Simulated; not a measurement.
# I2Zn2O8H2, PBE: a self-consistent calculation at fixed positions

Program: an electronic-structure code (development build), plane waves with its own PAW datasets. The cell is strained, with displaced atoms. It was generated, and needn't be a real material.

## Input

Lengths are in Å, energies in eV and positions fractional. Keys for the starting density, mixing and convergence are left out.

```yaml
crystal:
  lattice:
    - [4.670788, -0.027249, 0.02734]
    - [2.368136, -5.690831, -0.075852]
    - [-0.034913, -0.100864, -6.491383]
  atoms:
    - { symbol: I, position: [0.763666, 0.407194, 0.644366] }
    - { symbol: I, position: [0.175482, 0.592852, 0.158687] }
    - { symbol: Zn, position: [0.448957, 0.988223, 0.90902] }
    - { symbol: Zn, position: [0.47908, 0.993784, 0.404649] }
    - { symbol: O, position: [0.686886, 0.112033, 0.642947] }
    - { symbol: O, position: [0.811088, 0.866403, 0.161932] }
    - { symbol: O, position: [0.021537, 0.327912, 0.435456] }
    - { symbol: O, position: [0.332974, 0.691577, 0.951036] }
    - { symbol: O, position: [0.554843, 0.301691, 0.426187] }
    - { symbol: O, position: [0.88195, 0.705215, 0.935075] }
    - { symbol: O, position: [0.196204, 0.181739, 0.151476] }
    - { symbol: O, position: [0.374593, 0.82514, 0.657879] }
    - { symbol: H, position: [0.01301, 0.347176, 0.139689] }
    - { symbol: H, position: [0.362538, 0.646824, 0.65242] }
kpoints:
  mp_grid: { grid: [4, 3, 3], shift: [0.0, 0.5, 0.0] }
magnetization:
  spin_polarized: false
scf:
  occupations: { method: fermi_dirac }
  lower_state_search: "off"
hamiltonian:
  pseudopotentials: { kind: paw }
  xc: pbe
basis:
  ecutwfc: 420
```

## Result

- Free energy: -26210.3151 eV per cell, -1872.1654 eV per atom (its zero depends on the PAW datasets)
- Energy extrapolated to zero smearing: -26210.2027 eV per cell
- Valence electrons: 108
- k-points at the start of the run: 19
- Spin: not polarised

Electrons near each atom are the smooth valence density's integral over a sphere (radii in Å: I 1.40, Zn 1.40, O 0.95, H 0.66). The spheres may overlap, only waves up to 11 Å⁻¹ are summed, and the values aren't ionic charges.

| Atom | Electrons |
|---|---|
| I 1 | 15.80 |
| I 2 | 16.10 |
| Zn 3 | 11.35 |
| Zn 4 | 11.33 |
| O 5 | 5.60 |
| O 6 | 5.70 |
| O 7 | 5.77 |
| O 8 | 5.83 |
| O 9 | 5.65 |
| O 10 | 5.68 |
| O 11 | 5.74 |
| O 12 | 5.69 |
| H 13 | 0.92 |
| H 14 | 0.80 |

Long-wave Fourier components of the smooth valence density, as its integral over the cell times exp(-iG·r), in electrons:

| h k l | d, Å | Re | Im |
|---|---|---|---|
| 0 0 1 | 6.489 | -0.90 | -2.00 |
| 0 1 0 | 5.675 | 1.44 | 1.96 |
| 0 1 1 | 4.340 | 1.55 | 25.6 |
| 1 1 0 | 4.337 | -12.9 | -1.88 |
| 1 0 0 | 4.301 | -12.3 | -2.66 |
| 0 1 -1 | 4.207 | 0.20 | 22.9 |
| 1 0 -1 | 3.623 | 24.9 | -6.33 |
| 1 1 1 | 3.608 | 11.5 | 23.2 |
| 1 1 -1 | 3.604 | -25.8 | 0.83 |
| 1 0 1 | 3.548 | -7.54 | -26.7 |
| 0 0 2 | 3.244 | 5.95 | -9.01 |
| 1 2 0 | 2.957 | -32.6 | -2.48 |
| 1 -1 0 | 2.923 | -32.8 | -0.81 |
| 0 1 2 | 2.855 | 3.47 | 16.3 |

This state isn't known to be the ground state.
